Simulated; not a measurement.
# Au4Ba2P8, a composed functional: a self-consistent calculation at fixed positions

Program: an electronic-structure code (development build), plane waves with its own PAW datasets. The cell is strained, with displaced atoms. It was generated, and needn't be a real material.

## Input

Lengths are in Å, energies in eV and positions fractional. Keys for the starting density, mixing and convergence are left out.

```yaml
crystal:
  lattice:
    - [-3.342217, 4.503143, -0.015358]
    - [3.317591, -0.055935, 11.059246]
    - [3.316151, 4.483984, -0.022276]
  atoms:
    - { symbol: Au, position: [0.263652, 0.586821, 0.929099] }
    - { symbol: Au, position: [0.954227, 0.911917, 0.322835] }
    - { symbol: Au, position: [0.707326, 0.423778, 0.026603] }
    - { symbol: Au, position: [0.066443, 0.07089, 0.66822] }
    - { symbol: Ba, position: [0.095433, 0.232335, 0.1144] }
    - { symbol: Ba, position: [0.834945, 0.762865, 0.863658] }
    - { symbol: P, position: [0.12, 0.585504, 0.387899] }
    - { symbol: P, position: [0.494646, 0.628573, 0.526067] }
    - { symbol: P, position: [0.55914, 0.888401, 0.379596] }
    - { symbol: P, position: [0.393717, 0.917507, 0.164062] }
    - { symbol: P, position: [0.93362, 0.429404, 0.569969] }
    - { symbol: P, position: [0.553123, 0.420617, 0.463346] }
    - { symbol: P, position: [0.448057, 0.090795, 0.547311] }
    - { symbol: P, position: [0.595358, 0.079985, 0.853525] }
kpoints:
  mp_grid: { grid: [4, 2, 4], shift: [0.5, 0.5, 0.5] }
magnetization:
  spin_polarized: false
scf:
  occupations: { method: fermi_dirac }
  lower_state_search: "off"
hamiltonian:
  pseudopotentials: { kind: paw }
  xc: { exchange: { rpbe: 0.27, pbe: 0.73 }, correlation: lda }
basis:
  ecutwfc: 420
```

## Result

- Free energy: -71193.1393 eV per cell, -5085.2242 eV per atom (its zero depends on the PAW datasets)
- Energy extrapolated to zero smearing: -71193.0727 eV per cell
- Valence electrons: 136
- k-points at the start of the run: 16
- Spin: not polarised

Electrons near each atom are the smooth valence density's integral over a sphere (radii in Å: Au 1.40, Ba 1.40, P 1.39). The spheres may overlap, only waves up to 11 Å⁻¹ are summed, and the values aren't ionic charges.

| Atom | Electrons |
|---|---|
| Au 1 | 18.10 |
| Au 2 | 18.25 |
| Au 3 | 17.96 |
| Au 4 | 18.26 |
| Ba 5 | 7.32 |
| Ba 6 | 7.37 |
| P 7 | 5.06 |
| P 8 | 4.77 |
| P 9 | 5.69 |
| P 10 | 5.54 |
| P 11 | 5.09 |
| P 12 | 4.51 |
| P 13 | 5.45 |
| P 14 | 4.85 |

Long-wave Fourier components of the smooth valence density, as its integral over the cell times exp(-iG·r), in electrons:

| h k l | d, Å | Re | Im |
|---|---|---|---|
| 0 1 0 | 11.062 | 2.00 | 4.88 |
| 0 2 0 | 5.531 | 33.0 | -0.24 |
| 1 -1 0 | 5.218 | 17.6 | -1.96 |
| 1 0 0 | 5.210 | 19.4 | -0.46 |
| 0 0 1 | 5.194 | 9.37 | 1.80 |
| 0 1 1 | 5.179 | -23.4 | -5.02 |
| 1 0 1 | 4.493 | -0.54 | 1.90 |
| 1 -2 0 | 4.345 | 39.5 | -2.33 |
| 0 1 -1 | 4.336 | -33.5 | 1.88 |
| 1 1 0 | 4.332 | 25.2 | -2.20 |
| 0 2 1 | 4.309 | 29.0 | 2.82 |
| 1 -1 1 | 4.175 | -22.0 | 0.71 |
| 1 1 1 | 4.151 | 9.89 | 1.11 |
| 0 3 0 | 3.688 | -1.80 | -0.77 |

This state isn't known to be the ground state.
